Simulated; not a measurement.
# Eu2Ge2Hg2S8, r2SCAN: a self-consistent calculation at fixed positions

Program: an electronic-structure code (development build), plane waves with its own PAW datasets. The cell is a slab in vacuum. It was generated, and needn't be a real material.

## Input

Lengths are in Å, energies in eV and positions fractional. Keys for the starting density, mixing and convergence are left out.

```yaml
crystal:
  lattice:
    - [6.111196, 0.0, 0.0]
    - [-2.238819, -5.3923, 0.0]
    - [0.0, 0.0, 22.834242]
  atoms:
    - { symbol: Eu, position: [0.992219, 0.012107, 0.301012] }
    - { symbol: Eu, position: [0.00093, 0.02544, 0.077379] }
    - { symbol: Ge, position: [0.277934, 0.731452, 0.18459] }
    - { symbol: Ge, position: [0.729623, 0.327023, 0.405497] }
    - { symbol: Hg, position: [0.719152, 0.384133, 0.18013] }
    - { symbol: Hg, position: [0.387609, 0.780618, 0.407902] }
    - { symbol: S, position: [0.060952, 0.563223, 0.260873] }
    - { symbol: S, position: [0.529586, 0.09815, 0.329859] }
    - { symbol: S, position: [0.068381, 0.553244, 0.110734] }
    - { symbol: S, position: [0.5219, 0.076847, 0.038177] }
    - { symbol: S, position: [0.278313, 0.096618, 0.1754] }
    - { symbol: S, position: [0.089082, 0.323701, 0.403781] }
    - { symbol: S, position: [0.698789, 0.841358, 0.185655] }
    - { symbol: S, position: [0.792276, 0.693008, 0.409114] }
kpoints:
  mp_grid: { grid: [3, 4, 1], shift: [0.5, 0.0, 0.0] }
magnetization:
  spin_polarized: false
scf:
  occupations: { method: fermi_dirac }
  lower_state_search: standard
hamiltonian:
  pseudopotentials: { kind: paw }
  xc: r2scan
basis:
  ecutwfc: 500
```

## Result

- Free energy: -61061.9234 eV per cell, -4361.5660 eV per atom (its zero depends on the PAW datasets)
- Energy extrapolated to zero smearing: -61061.7543 eV per cell
- Valence electrons: 150
- k-points at the start of the run: 7
- Spin: not polarised

Electrons near each atom are the smooth valence density's integral over a sphere (radii in Å: Eu 1.40, Ge 1.40, Hg 1.40, S 1.32). The spheres may overlap, only waves up to 11 Å⁻¹ are summed, and the values aren't ionic charges.

| Atom | Electrons |
|---|---|
| Eu 1 | 14.57 |
| Eu 2 | 14.56 |
| Ge 3 | 13.49 |
| Ge 4 | 13.45 |
| Hg 5 | 18.53 |
| Hg 6 | 18.51 |
| S 7 | 5.40 |
| S 8 | 5.39 |
| S 9 | 5.46 |
| S 10 | 5.06 |
| S 11 | 5.49 |
| S 12 | 5.35 |
| S 13 | 5.28 |
| S 14 | 5.50 |

Long-wave Fourier components of the smooth valence density, as its integral over the cell times exp(-iG·r), in electrons:

| h k l | d, Å | Re | Im |
|---|---|---|---|
| 0 0 1 | 22.834 | -2.37 | -106 |
| 0 0 2 | 11.417 | -17.9 | 0.96 |
| 0 0 3 | 7.611 | -10.6 | -38.5 |
| 0 0 4 | 5.709 | -33.3 | 29.0 |
| 1 0 0 | 5.644 | 9.45 | 6.19 |
| 1 0 1 | 5.479 | 17.0 | -11.2 |
| 1 0 -1 | 5.479 | 8.13 | 7.27 |
| 0 1 0 | 5.392 | 12.5 | 3.23 |
| 0 1 1 | 5.248 | 11.5 | -12.1 |
| 0 1 -1 | 5.248 | 5.53 | -0.41 |
| 1 0 2 | 5.060 | -9.15 | -11.6 |
| 1 0 -2 | 5.060 | -5.69 | 9.89 |
| 1 -1 0 | 4.964 | -25.0 | -5.52 |
| 0 1 2 | 4.876 | 1.41 | 0.57 |

This state isn't known to be the ground state.
